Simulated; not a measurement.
# Nb4Sb2Zn2, PBE: a self-consistent calculation at fixed positions

Program: an electronic-structure code (development build), plane waves with its own PAW datasets. The cell is a known structure type with other elements put in, at an estimated volume. It was generated, and needn't be a real material.

## Input

Lengths are in Å, energies in eV and positions fractional. Keys for the starting density, mixing and convergence are left out.

```yaml
crystal:
  lattice:
    - [0.0, 5.721687, 0.0]
    - [5.721687, 0.0, 0.0]
    - [2.860843, 2.860843, -5.625821]
  atoms:
    - { symbol: Nb, position: [0.375, 0.389, 0.75] }
    - { symbol: Nb, position: [0.611, 0.125, 0.25] }
    - { symbol: Nb, position: [0.875, 0.861, 0.75] }
    - { symbol: Nb, position: [0.139, 0.625, 0.25] }
    - { symbol: Sb, position: [0.5, 0.5, 0.0] }
    - { symbol: Sb, position: [0.25, 0.75, 0.5] }
    - { symbol: Zn, position: [0.0, 0.0, 0.0] }
    - { symbol: Zn, position: [0.75, 0.25, 0.5] }
kpoints:
  mp_grid: { grid: [4, 4, 3], shift: [0.5, 0.5, 0.5] }
magnetization:
  spin_polarized: false
scf:
  occupations: { method: fermi_dirac, width: 0.1455 }
  lower_state_search: "off"
hamiltonian:
  pseudopotentials: { kind: paw }
  xc: pbe
basis:
  ecutwfc: 420
```

## Result

- Free energy: -37801.8698 eV per cell, -4725.2337 eV per atom (its zero depends on the PAW datasets)
- Energy extrapolated to zero smearing: -37801.5369 eV per cell
- Valence electrons: 106
- k-points at the start of the run: 16
- Spin: not polarised

Electrons near each atom are the smooth valence density's integral over a sphere (radii in Å: Nb 1.40, Sb 1.40, Zn 1.40). The spheres may overlap, only waves up to 11 Å⁻¹ are summed, and the values aren't ionic charges.

| Atom | Electrons |
|---|---|
| Nb 1 | 11.56 |
| Nb 2 | 11.56 |
| Nb 3 | 11.56 |
| Nb 4 | 11.56 |
| Sb 5 | 13.96 |
| Sb 6 | 13.96 |
| Zn 7 | 11.63 |
| Zn 8 | 11.63 |

Long-wave Fourier components of the smooth valence density, as its integral over the cell times exp(-iG·r), in electrons:

| h k l | d, Å | Re | Im |
|---|---|---|---|
| 0 1 0 | 5.100 | -3.02 | 3.03 |
| 0 1 1 | 5.100 | -3.03 | -3.03 |
| 1 0 0 | 5.100 | -3.03 | -3.02 |
| 1 0 1 | 5.100 | -3.03 | 3.03 |
| 1 1 0 | 3.285 | 36.7 | 29.5 |
| 1 1 2 | 3.285 | 36.7 | -29.5 |
| 1 -1 1 | 3.285 | 36.7 | 29.5 |
| 1 -1 -1 | 3.285 | 36.7 | -29.5 |
| 0 1 -1 | 3.137 | 0.26 | 0.26 |
| 1 0 -1 | 3.137 | 0.26 | -0.26 |
| 0 1 2 | 3.137 | 0.26 | -0.26 |
| 1 0 2 | 3.137 | 0.26 | 0.26 |
| 0 2 1 | 2.861 | 8.09 | 0.00 |
| 2 0 1 | 2.861 | 8.09 | 0.00 |

This state isn't known to be the ground state.
